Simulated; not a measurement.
# Mg4Ba4Ge4, a composed functional: a self-consistent calculation at fixed positions

Program: an electronic-structure code (development build), plane waves with its own PAW datasets. The cell is a slab in vacuum. It was generated, and needn't be a real material.

## Input

Lengths are in Å, energies in eV and positions fractional. Keys for the starting density, mixing and convergence are left out.

```yaml
crystal:
  lattice:
    - [8.109498, 0.0, 0.0]
    - [-0.152014, -4.736243, 0.0]
    - [0.0, 0.0, 24.35527304]
  atoms:
    - { symbol: Mg, position: [0.011683, 0.965819, 0.36469395] }
    - { symbol: Mg, position: [0.988627, 0.94894, 0.55070993] }
    - { symbol: Mg, position: [0.988455, 0.528195, 0.46541396] }
    - { symbol: Mg, position: [0.969648, 0.473705, 0.64554883] }
    - { symbol: Ba, position: [0.689688, 0.005578, 0.46564668] }
    - { symbol: Ba, position: [0.641778, 0.983631, 0.6420222] }
    - { symbol: Ba, position: [0.340289, 0.451583, 0.3490004] }
    - { symbol: Ba, position: [0.331818, 0.445879, 0.56950061] }
    - { symbol: Ge, position: [0.217713, 0.061672, 0.44783904] }
    - { symbol: Ge, position: [0.17842, 0.983312, 0.6509996] }
    - { symbol: Ge, position: [0.769187, 0.464488, 0.36453995] }
    - { symbol: Ge, position: [0.791416, 0.428653, 0.54785322] }
kpoints:
  mp_grid: { grid: [3, 4, 1], shift: [0.5, 0.5, 0.0] }
magnetization:
  spin_polarized: false
scf:
  occupations: { method: methfessel_paxton, width: 0.0182 }
  lower_state_search: "off"
hamiltonian:
  pseudopotentials: { kind: paw }
  xc: { exchange: r2scan, correlation: pbe }
efield:
  axis: 3
  dipole_correction: true
  amplitude: -0.059
basis:
  ecutwfc: 500
```

## Result

- Free energy: -48771.7577 eV per cell, -4064.3131 eV per atom (its zero depends on the PAW datasets)
- Energy extrapolated to zero smearing: -48771.7574 eV per cell
- Valence electrons: 136
- k-points at the start of the run: 6
- Spin: not polarised

Electrons near each atom are the smooth valence density's integral over a sphere (radii in Å: Mg 1.40, Ba 1.40, Ge 1.40). The spheres may overlap, only waves up to 11 Å⁻¹ are summed, and the values aren't ionic charges.

| Atom | Electrons |
|---|---|
| Mg 1 | 8.82 |
| Mg 2 | 8.90 |
| Mg 3 | 8.92 |
| Mg 4 | 8.80 |
| Ba 5 | 7.43 |
| Ba 6 | 7.37 |
| Ba 7 | 7.34 |
| Ba 8 | 7.39 |
| Ge 9 | 12.82 |
| Ge 10 | 12.77 |
| Ge 11 | 12.67 |
| Ge 12 | 13.05 |

Long-wave Fourier components of the smooth valence density, as the integral over the cell of the density times exp(-iG·r), in electrons:

| h k l | d, Å | Re | Im |
|---|---|---|---|
| 0 0 1 | 24.355 | -106 | 3.60 |
| 0 0 2 | 12.178 | 38.3 | -3.66 |
| 0 0 3 | 8.118 | 18.3 | 0.45 |
| 1 0 0 | 8.105 | 34.1 | 3.48 |
| 1 0 1 | 7.691 | -23.1 | -1.18 |
| 1 0 -1 | 7.691 | -31.6 | -7.88 |
| 1 0 2 | 6.747 | 9.02 | 3.24 |
| 1 0 -2 | 6.747 | 14.8 | 8.95 |
| 0 0 4 | 6.089 | -31.7 | 2.28 |
| 1 0 3 | 5.736 | -3.53 | -6.59 |
| 1 0 -3 | 5.736 | 7.22 | -4.40 |
| 0 0 5 | 4.871 | 8.42 | -1.33 |
| 1 0 4 | 4.868 | 10.6 | 6.84 |
| 1 0 -4 | 4.868 | -22.4 | -1.63 |

This state isn't known to be the ground state.
